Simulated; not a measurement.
# KYbSe2, HSE06: a self-consistent calculation at fixed positions

Program: an electronic-structure code (development build), plane waves with its own PAW datasets. The cell is a known structure type with other elements put in, then strained and with its atoms displaced. It was generated, and needn't be a real material.

## Input

Lengths are in Å, energies in eV and positions fractional. Keys for the starting density, mixing and convergence are left out.

```yaml
crystal:
  lattice:
    - [2.077143, 3.689838, -0.036946]
    - [-2.142275, 3.727442, -0.080206]
    - [0.095547, -2.587865, 7.485392]
  atoms:
    - { symbol: K, position: [0.0284, 0.97004, 0.00429] }
    - { symbol: Yb, position: [0.517857, 0.508796, 0.502373] }
    - { symbol: Se, position: [0.259775, 0.237453, 0.715759] }
    - { symbol: Se, position: [0.784112, 0.732691, 0.263235] }
kpoints:
  mp_grid: { grid: [3, 3, 1], shift: [0, 0, 0] }
magnetization:
  spin_polarized: false
scf:
  occupations: { method: fermi_dirac }
hamiltonian:
  pseudopotentials: { kind: paw }
  xc: hse06
basis:
  ecutwfc: 420
```

## Result

The hybrid ran on the mesh above. Its free energy and density were then corrected to a 5×5×3 mesh, by adding the change that a PBE run showed between the two meshes.

- Free energy: -26279.1496 eV per cell, -6569.7874 eV per atom (its zero depends on the PAW datasets)
- Valence electrons: 65
- k-points at the start of the run: 5
- Spin: not polarised

Electrons near each atom are the smooth valence density's integral over a sphere (radii in Å: K 1.40, Yb 1.40, Se 1.40). The spheres may overlap, only waves up to 11 Å⁻¹ are summed, and the values aren't ionic charges.

| Atom | Electrons |
|---|---|
| K 1 | 7.89 |
| Yb 2 | 21.93 |
| Se 3 | 15.06 |
| Se 4 | 15.02 |

Long-wave Fourier components of the smooth valence density, as the integral over the cell of the density times exp(-iG·r), in electrons:

| h k l | d, Å | Re | Im |
|---|---|---|---|
| 0 0 1 | 7.442 | -18.6 | -0.18 |
| 0 0 2 | 3.721 | 0.81 | -3.99 |
| 1 1 -1 | 3.675 | -9.91 | 2.76 |
| 0 1 0 | 3.625 | -12.6 | 2.06 |
| 1 0 0 | 3.593 | -10.3 | 0.71 |
| 0 1 -1 | 3.542 | -0.27 | -0.15 |
| 1 1 0 | 3.486 | -0.62 | -1.86 |
| 1 0 -1 | 3.458 | -0.02 | 2.24 |
| 1 1 -2 | 3.133 | 43.5 | -5.82 |
| 1 0 1 | 3.051 | 42.9 | -4.68 |
| 0 1 1 | 3.035 | 43.1 | 3.14 |
| 0 1 -2 | 2.893 | -4.78 | 1.34 |
| 1 0 -2 | 2.819 | -6.62 | -0.52 |
| 1 1 1 | 2.810 | -6.42 | 2.89 |

This state isn't known to be the ground state.
